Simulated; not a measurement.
# LaIr3B2, PBE: a self-consistent calculation at fixed positions

Program: an electronic-structure code (development build), plane waves with its own PAW datasets. The cell is strained, with displaced atoms. It was generated, and needn't be a real material.

## Input

Lengths are in Å, energies in eV and positions fractional. Keys for the starting density, mixing and convergence are left out.

```yaml
crystal:
  lattice:
    - [5.612837, -0.006989, 0.006069]
    - [-2.812471, 4.797746, -0.037526]
    - [0.003412, -0.022389, 3.178142]
  atoms:
    - { symbol: La, position: [0.992145, 0.001585, 0.039173] }
    - { symbol: Ir, position: [0.485986, 0.985947, 0.505933] }
    - { symbol: Ir, position: [0.487912, 0.501885, 0.488473] }
    - { symbol: Ir, position: [0.008656, 0.490959, 0.50728] }
    - { symbol: B, position: [0.352361, 0.663925, 0.029389] }
    - { symbol: B, position: [0.64662, 0.339342, 0.005377] }
kpoints:
  mp_grid: { grid: [4, 4, 6], shift: [0.5, 0.0, 0.5] }
magnetization:
  spin_polarized: false
scf:
  occupations: { method: fermi_dirac }
  lower_state_search: "off"
hamiltonian:
  pseudopotentials: { kind: paw }
  xc: pbe
basis:
  ecutwfc: 420
```

## Result

- Free energy: -42371.2237 eV per cell, -7061.8706 eV per atom (its zero depends on the PAW datasets)
- Energy extrapolated to zero smearing: -42371.1960 eV per cell
- Valence electrons: 68
- k-points at the start of the run: 48
- Spin: not polarised

Electrons near each atom are the smooth valence density's integral over a sphere (radii in Å: La 1.40, Ir 1.40, B 1.15). The spheres may overlap, only waves up to 11 Å⁻¹ are summed, and the values aren't ionic charges.

| Atom | Electrons |
|---|---|
| La 1 | 8.35 |
| Ir 2 | 16.21 |
| Ir 3 | 16.38 |
| Ir 4 | 16.13 |
| B 5 | 3.21 |
| B 6 | 2.90 |

Long-wave Fourier components of the smooth valence density, as its integral over the cell times exp(-iG·r), in electrons:

| h k l | d, Å | Re | Im |
|---|---|---|---|
| 1 -1 0 | 4.849 | -8.07 | 3.16 |
| 1 0 0 | 4.839 | -9.05 | -2.65 |
| 0 1 0 | 4.794 | -8.79 | 0.54 |
| 0 0 1 | 3.178 | -24.2 | -1.35 |
| 2 -1 0 | 2.806 | -3.47 | 1.24 |
| 1 -2 0 | 2.780 | -3.68 | -1.33 |
| 1 1 0 | 2.774 | -3.44 | -0.96 |
| 1 -1 1 | 2.669 | 11.3 | -3.65 |
| 0 1 -1 | 2.666 | 10.5 | -0.33 |
| 1 0 -1 | 2.663 | 10.5 | 1.96 |
| 1 0 1 | 2.650 | 10.3 | 2.16 |
| 1 -1 -1 | 2.647 | 10.7 | 0.46 |
| 0 1 1 | 2.632 | 10.6 | -0.46 |
| 2 -2 0 | 2.425 | 24.0 | -0.10 |

This state isn't known to be the ground state.
